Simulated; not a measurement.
# Pt2Sb2, a composed functional: a self-consistent calculation at fixed positions

Program: an electronic-structure code (development build), plane waves with its own PAW datasets. The cell is a known structure type with other elements put in, at an estimated volume. It was generated, and needn't be a real material.

## Input

Lengths are in Å, energies in eV and positions fractional. Keys for the starting density, mixing and convergence are left out.

```yaml
crystal:
  lattice:
    - [2.368272, 4.101967, 0.0]
    - [-2.368272, 4.101967, 0.0]
    - [0.0, 0.0, 5.076541]
  atoms:
    - { symbol: Pt, position: [0.0, 0.0, 0.0] }
    - { symbol: Pt, position: [0.0, 0.0, 0.5] }
    - { symbol: Sb, position: [0.3333, 0.3334, 0.25] }
    - { symbol: Sb, position: [0.6666, 0.6667, 0.75] }
kpoints:
  mp_grid: { grid: [3, 3, 2], shift: [0, 0, 0] }
magnetization:
  spin_polarized: false
scf:
  occupations: { method: fermi_dirac, width: 0.0805 }
hamiltonian:
  pseudopotentials: { kind: paw }
  xc: { exchange: pbe, correlation: pbe, exx: { coeff: 0.189 } }
basis:
  ecutwfc: 420
```

## Result

The hybrid ran on the mesh above. Its free energy and density were then corrected to a 5×5×4 mesh, by adding the change that a PBE run showed between the two meshes.

- Free energy: -38019.3442 eV per cell, -9504.8361 eV per atom (its zero depends on the PAW datasets)
- Valence electrons: 66
- k-points at the start of the run: 8
- Spin: not polarised

Electrons near each atom are the smooth valence density's integral over a sphere (radii in Å: Pt 1.40, Sb 1.40). The spheres may overlap, only waves up to 11 Å⁻¹ are summed, and the values aren't ionic charges.

| Atom | Electrons |
|---|---|
| Pt 1 | 17.01 |
| Pt 2 | 17.01 |
| Sb 3 | 12.83 |
| Sb 4 | 12.83 |

Long-wave Fourier components of the smooth valence density, as its integral over the cell times exp(-iG·r), in electrons:

| h k l | d, Å | Re | Im |
|---|---|---|---|
| 1 0 0 | 4.102 | 16.4 | 0.00 |
| 0 1 0 | 4.102 | 16.4 | 0.00 |
| 1 1 0 | 4.102 | 16.3 | 0.00 |
| 1 0 1 | 3.191 | -16.0 | 0.00 |
| 1 0 -1 | 3.191 | 16.0 | 0.00 |
| 0 1 1 | 3.191 | -16.0 | 0.00 |
| 0 1 -1 | 3.191 | 16.0 | 0.00 |
| 1 1 1 | 3.191 | 16.0 | 0.00 |
| 1 1 -1 | 3.191 | -16.0 | 0.00 |
| 0 0 2 | 2.538 | 3.03 | 0.00 |
| 1 -1 0 | 2.368 | 30.7 | 0.01 |
| 1 2 0 | 2.368 | 30.7 | 0.00 |
| 2 1 0 | 2.368 | 30.7 | 0.00 |
| 0 1 2 | 2.158 | 20.9 | 0.00 |

This state isn't known to be the ground state.
